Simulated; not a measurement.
# La2O2F2, PBE: a self-consistent calculation at fixed positions

Program: an electronic-structure code (development build), plane waves with its own PAW datasets. The cell is strained, with displaced atoms. It was generated, and needn't be a real material.

## Input

Lengths are in Å, energies in eV and positions fractional. Keys for the starting density, mixing and convergence are left out.

```yaml
crystal:
  lattice:
    - [3.985564, -0.107529, -0.065563]
    - [-2.085905, 3.47504, -0.046502]
    - [-2.132863, 1.041929, 6.705824]
  atoms:
    - { symbol: La, position: [0.240248, 0.761854, 0.731948] }
    - { symbol: La, position: [0.749511, 0.268806, 0.256041] }
    - { symbol: O, position: [0.360795, 0.651201, 0.112182] }
    - { symbol: O, position: [0.641344, 0.394523, 0.884254] }
    - { symbol: F, position: [0.114935, 0.900486, 0.35] }
    - { symbol: F, position: [0.906886, 0.13964, 0.651561] }
kpoints:
  mp_grid: { grid: [6, 5, 3], shift: [0.5, 0.0, 0.5] }
magnetization:
  spin_polarized: false
scf:
  occupations: { method: cold, width: 0.0285 }
  lower_state_search: "off"
hamiltonian:
  pseudopotentials: { kind: paw }
  xc: pbe
basis:
  ecutwfc: 420
```

## Result

- Free energy: -15261.7458 eV per cell, -2543.6243 eV per atom (its zero depends on the PAW datasets)
- Energy extrapolated to zero smearing: -15261.7458 eV per cell
- Valence electrons: 48
- k-points at the start of the run: 45
- Spin: not polarised

Electrons near each atom are the smooth valence density's integral over a sphere (radii in Å: La 1.40, O 0.95, F 0.96). The spheres may overlap, only waves up to 11 Å⁻¹ are summed, and the values aren't ionic charges.

| Atom | Electrons |
|---|---|
| La 1 | 8.29 |
| La 2 | 8.29 |
| O 3 | 5.63 |
| O 4 | 5.63 |
| F 5 | 6.78 |
| F 6 | 6.79 |

Long-wave Fourier components of the smooth valence density, as its integral over the cell times exp(-iG·r), in electrons:

| h k l | d, Å | Re | Im |
|---|---|---|---|
| 0 0 1 | 6.691 | -0.15 | 0.09 |
| 1 -1 -1 | 3.475 | 1.61 | -0.35 |
| 0 1 0 | 3.393 | 1.46 | -0.07 |
| 0 0 2 | 3.346 | -12.0 | -0.65 |
| 1 -1 0 | 3.319 | -8.71 | -1.27 |
| 1 0 0 | 3.284 | 3.19 | -0.57 |
| 1 0 -1 | 3.236 | -8.62 | 0.03 |
| 0 1 1 | 3.187 | -7.97 | 0.40 |
| 1 -1 -2 | 2.893 | -12.0 | -1.34 |
| 0 1 -1 | 2.887 | -11.8 | 1.64 |
| 1 0 1 | 2.726 | -11.6 | 1.18 |
| 1 0 -2 | 2.645 | -1.83 | 0.29 |
| 1 -1 1 | 2.640 | -3.74 | 0.33 |
| 0 1 2 | 2.542 | -2.47 | 0.54 |

This state isn't known to be the ground state.
